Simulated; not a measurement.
# Ca2C2N6H6NiS6Pt, r2SCAN +U: a self-consistent calculation at fixed positions

Program: an electronic-structure code (development build), plane waves with its own PAW datasets. The cell is a stack of two films. It was generated, and needn't be a real material.

## Input

Lengths are in Å, energies in eV and positions fractional. Keys for the starting density, mixing and convergence are left out.

```yaml
crystal:
  lattice:
    - [5.793543, 0.035112, 0.096282]
    - [-0.041254, -6.608067, -0.218909]
    - [0.165869, 0.320974, 9.648777]
  atoms:
    - { symbol: Ca, position: [0.702037, 0.917973, 0.097424] }
    - { symbol: Ca, position: [0.689931, 0.409794, 0.095534] }
    - { symbol: C, position: [0.193314, 0.165879, 0.254564] }
    - { symbol: C, position: [0.687258, 0.668148, 0.417967] }
    - { symbol: "N", position: [0.043877, 0.155898, 0.126322] }
    - { symbol: "N", position: [0.823394, 0.658466, 0.280347] }
    - { symbol: "N", position: [0.461927, 0.155858, 0.241159] }
    - { symbol: "N", position: [0.331672, 0.662651, 0.056999] }
    - { symbol: "N", position: [0.068049, 0.156754, 0.375839] }
    - { symbol: "N", position: [0.449216, 0.656926, 0.416909] }
    - { symbol: H, position: [0.168384, 0.156658, 0.052712] }
    - { symbol: H, position: [0.00474, 0.665083, 0.307064] }
    - { symbol: H, position: [0.522917, 0.167371, 0.336966] }
    - { symbol: H, position: [0.211405, 0.669239, 0.133627] }
    - { symbol: H, position: [0.874172, 0.16673, 0.362691] }
    - { symbol: H, position: [0.377982, 0.658273, 0.320483] }
    - { symbol: Ni, position: [0.283446, 0.525652, 0.644671], spin: 2.0 }
    - { symbol: S, position: [0.081742, 0.825771, 0.577755] }
    - { symbol: S, position: [0.60007, 0.719107, 0.695475] }
    - { symbol: S, position: [0.15261, 0.551389, 0.868498] }
    - { symbol: S, position: [0.486767, 0.216869, 0.691005] }
    - { symbol: S, position: [0.960742, 0.33571, 0.577351] }
    - { symbol: S, position: [0.917131, 0.070524, 0.856519] }
    - { symbol: Pt, position: [0.778965, 0.011148, 0.638384] }
kpoints:
  mp_grid: { grid: [3, 3, 2], shift: [0.0, 0.5, 0.0] }
magnetization:
  spin_polarized: true
scf:
  occupations: { method: gaussian, width: 0.0307 }
hamiltonian:
  pseudopotentials: { kind: paw }
  xc: r2scan
  hubbard:
    sites: [{ species: Ni, l: d, u_eff: 5.4 }]
    projectors: all-electron-ortho-atomic
basis:
  ecutwfc: 500
```

## Result

- Free energy: -30362.0153 eV per cell, -1265.0840 eV per atom (its zero depends on the PAW datasets)
- Energy extrapolated to zero smearing: -30362.0144 eV per cell
- Valence electrons: 136
- k-points at the start of the run: 10
- Spin: collinear
- Total spin moment of the cell: about 2.0 μB

Electrons near each atom are the smooth valence density's integral over a sphere (radii in Å: Ca 1.40, C 1.06, N 1.02, H 0.66, Ni 1.38, S 1.32, Pt 1.40). The spheres may overlap, only waves up to 11 Å⁻¹ are summed, and the values aren't ionic charges. The spin moments are the program's own, from other spheres that don't overlap.

| Atom | Electrons | Spin moment, μB |
|---|---|---|
| Ca 1 | 8.38 | 0.01 |
| Ca 2 | 8.31 | 0.00 |
| C 3 | 4.38 | 0.01 |
| C 4 | 4.04 | 0.23 |
| N 5 | 5.16 | 0.01 |
| N 6 | 5.07 | 0.02 |
| N 7 | 5.15 | 0.00 |
| N 8 | 4.80 | 0.09 |
| N 9 | 5.15 | 0.05 |
| N 10 | 5.23 | 0.00 |
| H 11 | 1.01 | 0.00 |
| H 12 | 0.84 | 0.00 |
| H 13 | 0.99 | 0.00 |
| H 14 | 1.01 | 0.00 |
| H 15 | 0.78 | 0.00 |
| H 16 | 0.93 | 0.01 |
| Ni 17 | 17.48 | 1.53 |
| S 18 | 5.30 | -0.27 |
| S 19 | 5.28 | -0.26 |
| S 20 | 5.02 | 0.28 |
| S 21 | 5.31 | -0.36 |
| S 22 | 5.11 | 0.17 |
| S 23 | 5.25 | 0.08 |
| Pt 24 | 17.42 | -0.12 |

Eigenvalues of the Hubbard occupation matrices (spin up; spin down):

- Ni 17 3d: 0.97 0.98 0.99 0.99 1.00; 0.16 0.29 0.98 0.99 0.99

Long-wave Fourier components of the smooth valence density, as its integral over the cell times exp(-iG·r), in electrons:

| h k l | d, Å | Re | Im |
|---|---|---|---|
| 0 0 1 | 9.629 | -17.0 | 9.99 |
| 0 1 0 | 6.597 | -0.36 | 1.01 |
| 1 0 0 | 5.791 | 1.13 | 7.01 |
| 0 1 -1 | 5.618 | 6.19 | -1.11 |
| 0 1 1 | 5.282 | -1.98 | -7.68 |
| 1 0 1 | 5.037 | 3.83 | 6.89 |
| 1 0 -1 | 4.891 | -6.54 | 2.59 |
| 0 0 2 | 4.814 | -9.60 | -41.7 |
| 1 -1 0 | 4.375 | 12.2 | 36.9 |
| 1 1 0 | 4.329 | 11.4 | 19.0 |
| 1 -1 1 | 4.091 | -31.2 | -17.7 |
| 0 1 -2 | 4.017 | -1.37 | 8.37 |
| 1 1 -1 | 3.976 | 28.3 | -20.0 |
| 1 1 1 | 3.921 | -30.0 | 2.95 |

This state isn't known to be the ground state.
